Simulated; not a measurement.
# Co2O6Sr2, r2SCAN: a self-consistent calculation at fixed positions

Program: an electronic-structure code (development build), plane waves with its own PAW datasets. The cell is a known structure type with other elements put in, at an estimated volume. It was generated, and needn't be a real material.

## Input

Lengths are in Å, energies in eV and positions fractional. Keys for the starting density, mixing and convergence are left out.

```yaml
crystal:
  lattice:
    - [0.0, 3.86941105, 3.86941105]
    - [3.86941105, 0.0, 3.86941105]
    - [3.86941105, 3.86941105, 0.0]
  atoms:
    - { symbol: Co, position: [0.0, 0.0, 0.0], spin: 5.0 }
    - { symbol: Co, position: [0.5, 0.5, 0.5], spin: 5.0 }
    - { symbol: O, position: [0.75, 0.25, 0.25] }
    - { symbol: O, position: [0.25, 0.75, 0.75] }
    - { symbol: O, position: [0.25, 0.75, 0.25] }
    - { symbol: O, position: [0.75, 0.25, 0.75] }
    - { symbol: O, position: [0.25, 0.25, 0.75] }
    - { symbol: O, position: [0.75, 0.75, 0.25] }
    - { symbol: Sr, position: [0.25, 0.25, 0.25] }
    - { symbol: Sr, position: [0.75, 0.75, 0.75] }
kpoints:
  mp_grid: { grid: [4, 4, 4], shift: [0.0, 0.0, 0.0] }
magnetization:
  spin_polarized: true
scf:
  occupations: { method: fermi_dirac }
hamiltonian:
  pseudopotentials: { kind: paw }
  xc: r2scan
basis:
  ecutwfc: 500
```

## Result

- Free energy: -20788.6289 eV per cell, -2078.8629 eV per atom (its zero depends on the PAW datasets)
- Energy extrapolated to zero smearing: -20788.5435 eV per cell
- Valence electrons: 90
- k-points at the start of the run: 36 (the crystal's symmetry wasn't imposed)
- Spin: collinear
- Total spin moment of the cell: about 5.5 μB

Electrons near each atom are the smooth valence density's integral over a sphere (radii in Å: Co 1.39, O 0.95, Sr 1.40). The spheres may overlap, only waves up to 11 Å⁻¹ are summed, and the values aren't ionic charges. The spin moments are the program's own, from other spheres that don't overlap.

| Atom | Electrons | Spin moment, μB |
|---|---|---|
| Co 1 | 17.40 | 2.17 |
| Co 2 | 17.40 | 2.17 |
| O 3 | 5.67 | 0.14 |
| O 4 | 5.67 | 0.14 |
| O 5 | 5.67 | 0.14 |
| O 6 | 5.67 | 0.14 |
| O 7 | 5.67 | 0.14 |
| O 8 | 5.67 | 0.14 |
| Sr 9 | 7.98 | 0.01 |
| Sr 10 | 7.98 | 0.01 |

Long-wave Fourier components of the smooth valence density, as its integral over the cell times exp(-iG·r), in electrons:

| h k l | d, Å | Re | Im |
|---|---|---|---|
| 0 1 1 | 3.869 | 25.5 | 0.00 |
| 1 0 1 | 3.869 | 25.5 | 0.00 |
| 1 1 0 | 3.869 | 25.5 | 0.00 |
| 0 1 -1 | 2.736 | 23.2 | 0.00 |
| 1 0 -1 | 2.736 | 23.2 | 0.00 |
| 1 1 2 | 2.736 | 23.2 | 0.00 |
| 1 2 1 | 2.736 | 23.2 | 0.00 |
| 1 -1 0 | 2.736 | 23.2 | 0.00 |
| 2 1 1 | 2.736 | 23.2 | 0.00 |
| 0 1 2 | 2.333 | -0.03 | 0.00 |
| 0 2 1 | 2.333 | 0.03 | 0.00 |
| 1 0 2 | 2.333 | -0.03 | 0.00 |
| 1 2 2 | 2.333 | -0.03 | 0.00 |
| 1 -1 1 | 2.333 | 0.03 | 0.00 |

This state isn't known to be the ground state.
